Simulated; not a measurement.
# Rb3Li9Sb2, r2SCAN: a self-consistent calculation at fixed positions

Program: an electronic-structure code (development build), plane waves with its own PAW datasets. The cell is a known structure type with other elements put in, at an estimated volume. It was generated, and needn't be a real material.

## Input

Lengths are in Å, energies in eV and positions fractional. Keys for the starting density, mixing and convergence are left out.

```yaml
crystal:
  lattice:
    - [3.378716, 5.852106, 0.0]
    - [-3.378716, 5.852106, 0.0]
    - [0.0, 0.0, 8.273051]
  atoms:
    - { symbol: Rb, position: [0.3333, 0.3334, 0.3241] }
    - { symbol: Rb, position: [0.6667, 0.6666, 0.6759] }
    - { symbol: Li, position: [0.3569, 0.8484, 0.3219] }
    - { symbol: Li, position: [0.7947, 0.3569, 0.3219] }
    - { symbol: Li, position: [0.8484, 0.7947, 0.3219] }
    - { symbol: Li, position: [0.2053, 0.1516, 0.6781] }
    - { symbol: Li, position: [0.1516, 0.6431, 0.6781] }
    - { symbol: Li, position: [0.6431, 0.2053, 0.6781] }
    - { symbol: Li, position: [0.4705, 0.5295, 0.0] }
    - { symbol: Li, position: [0.0, 0.4705, 0.0] }
    - { symbol: Li, position: [0.5295, 0.0, 0.0] }
    - { symbol: Rb, position: [0.0, 0.0, 0.0] }
    - { symbol: Sb, position: [0.3333, 0.3334, 0.8139] }
    - { symbol: Sb, position: [0.6667, 0.6666, 0.1861] }
kpoints:
  mp_grid: { grid: [3, 3, 2], shift: [0.0, 0.0, 0.5] }
magnetization:
  spin_polarized: false
scf:
  occupations: { method: fermi_dirac }
  lower_state_search: "off"
hamiltonian:
  pseudopotentials: { kind: paw }
  xc: r2scan
basis:
  ecutwfc: 500
```

## Result

- Free energy: -24675.3607 eV per cell, -1762.5258 eV per atom (its zero depends on the PAW datasets)
- Energy extrapolated to zero smearing: -24675.2782 eV per cell
- Valence electrons: 84
- k-points at the start of the run: 6
- Spin: not polarised

Electrons near each atom are the smooth valence density's integral over a sphere (radii in Å: Rb 1.40, Li 1.40, Sb 1.40). The spheres may overlap, only waves up to 11 Å⁻¹ are summed, and the values aren't ionic charges.

| Atom | Electrons |
|---|---|
| Rb 1 | 7.50 |
| Rb 2 | 7.50 |
| Li 3 | 3.00 |
| Li 4 | 3.00 |
| Li 5 | 3.00 |
| Li 6 | 3.00 |
| Li 7 | 3.00 |
| Li 8 | 3.00 |
| Li 9 | 2.87 |
| Li 10 | 2.87 |
| Li 11 | 2.87 |
| Rb 12 | 7.50 |
| Sb 13 | 13.62 |
| Sb 14 | 13.62 |

Long-wave Fourier components of the smooth valence density, as its integral over the cell times exp(-iG·r), in electrons:

| h k l | d, Å | Re | Im |
|---|---|---|---|
| 0 0 1 | 8.273 | 12.6 | 0.00 |
| 0 1 0 | 5.852 | -14.1 | 0.00 |
| 1 1 0 | 5.852 | -14.1 | 0.00 |
| 1 0 0 | 5.852 | -14.1 | 0.00 |
| 0 1 1 | 4.778 | 15.2 | 0.00 |
| 0 1 -1 | 4.778 | -12.2 | 0.00 |
| 1 0 1 | 4.778 | 15.2 | 0.00 |
| 1 0 -1 | 4.778 | -12.2 | 0.00 |
| 1 1 1 | 4.778 | -12.2 | 0.00 |
| 1 1 -1 | 4.778 | 15.2 | 0.00 |
| 0 0 2 | 4.136 | -18.2 | 0.00 |
| 1 2 0 | 3.379 | 28.3 | -1.08 |
| 1 -1 0 | 3.379 | 28.3 | -1.08 |
| 2 1 0 | 3.379 | 28.3 | 1.08 |

This state isn't known to be the ground state.
